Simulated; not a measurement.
# Sn4Hf4, a composed functional: a self-consistent calculation at fixed positions

Program: an electronic-structure code (development build), plane waves with its own PAW datasets. The cell matches entry 2310242 of the Crystallography Open Database, at 1.015 times its volume per atom.

## Input

Lengths are in Å, energies in eV and positions fractional. Keys for the starting density, mixing and convergence are left out.

```yaml
crystal:
  lattice:
    - [5.622636, 0.0, 0.0]
    - [0.0, 5.622636, 0.0]
    - [0.0, 0.0, 5.622636]
  atoms:
    - { symbol: Sn, position: [0.845, 0.845, 0.845] }
    - { symbol: Sn, position: [0.655, 0.155, 0.345] }
    - { symbol: Sn, position: [0.345, 0.655, 0.155] }
    - { symbol: Sn, position: [0.155, 0.345, 0.655] }
    - { symbol: Hf, position: [0.155, 0.155, 0.155] }
    - { symbol: Hf, position: [0.345, 0.845, 0.655] }
    - { symbol: Hf, position: [0.655, 0.345, 0.845] }
    - { symbol: Hf, position: [0.845, 0.655, 0.345] }
kpoints:
  mp_grid: { grid: [3, 3, 3], shift: [0.5, 0.5, 0.5] }
magnetization:
  spin_polarized: false
scf:
  occupations: { method: fermi_dirac, width: 0.0773 }
  lower_state_search: "off"
hamiltonian:
  pseudopotentials: { kind: paw }
  xc: { exchange: slater, correlation: pbe }
basis:
  ecutwfc: 420
```

## Result

- Free energy: -84867.1105 eV per cell, -10608.3888 eV per atom (its zero depends on the PAW datasets)
- Energy extrapolated to zero smearing: -84867.0307 eV per cell
- Valence electrons: 160
- k-points at the start of the run: 4
- Spin: not polarised

Electrons near each atom are the smooth valence density's integral over a sphere (radii in Å: Sn 1.40, Hf 1.40). The spheres may overlap, only waves up to 11 Å⁻¹ are summed, and the values aren't ionic charges.

| Atom | Electrons |
|---|---|
| Sn 1 | 12.42 |
| Sn 2 | 12.42 |
| Sn 3 | 12.42 |
| Sn 4 | 12.42 |
| Hf 5 | 23.91 |
| Hf 6 | 23.91 |
| Hf 7 | 23.91 |
| Hf 8 | 23.91 |

Long-wave Fourier components of the smooth valence density, as its integral over the cell times exp(-iG·r), in electrons:

| h k l | d, Å | Re | Im |
|---|---|---|---|
| 0 1 1 | 3.976 | 0.00 | -19.1 |
| 0 1 -1 | 3.976 | 0.00 | -19.1 |
| 1 0 1 | 3.976 | 0.00 | -19.1 |
| 1 0 -1 | 3.976 | 0.00 | 19.1 |
| 1 1 0 | 3.976 | 0.00 | -19.1 |
| 1 -1 0 | 3.976 | 0.00 | -19.1 |
| 1 1 1 | 3.246 | 19.0 | 21.5 |
| 1 1 -1 | 3.246 | 19.0 | -21.5 |
| 1 -1 1 | 3.246 | 19.0 | -21.5 |
| 1 -1 -1 | 3.246 | 19.0 | 21.5 |
| 0 0 2 | 2.811 | -35.6 | 0.00 |
| 0 2 0 | 2.811 | -35.6 | 0.00 |
| 2 0 0 | 2.811 | -35.6 | 0.00 |
| 0 1 2 | 2.514 | 0.00 | -17.3 |

This state isn't known to be the ground state.
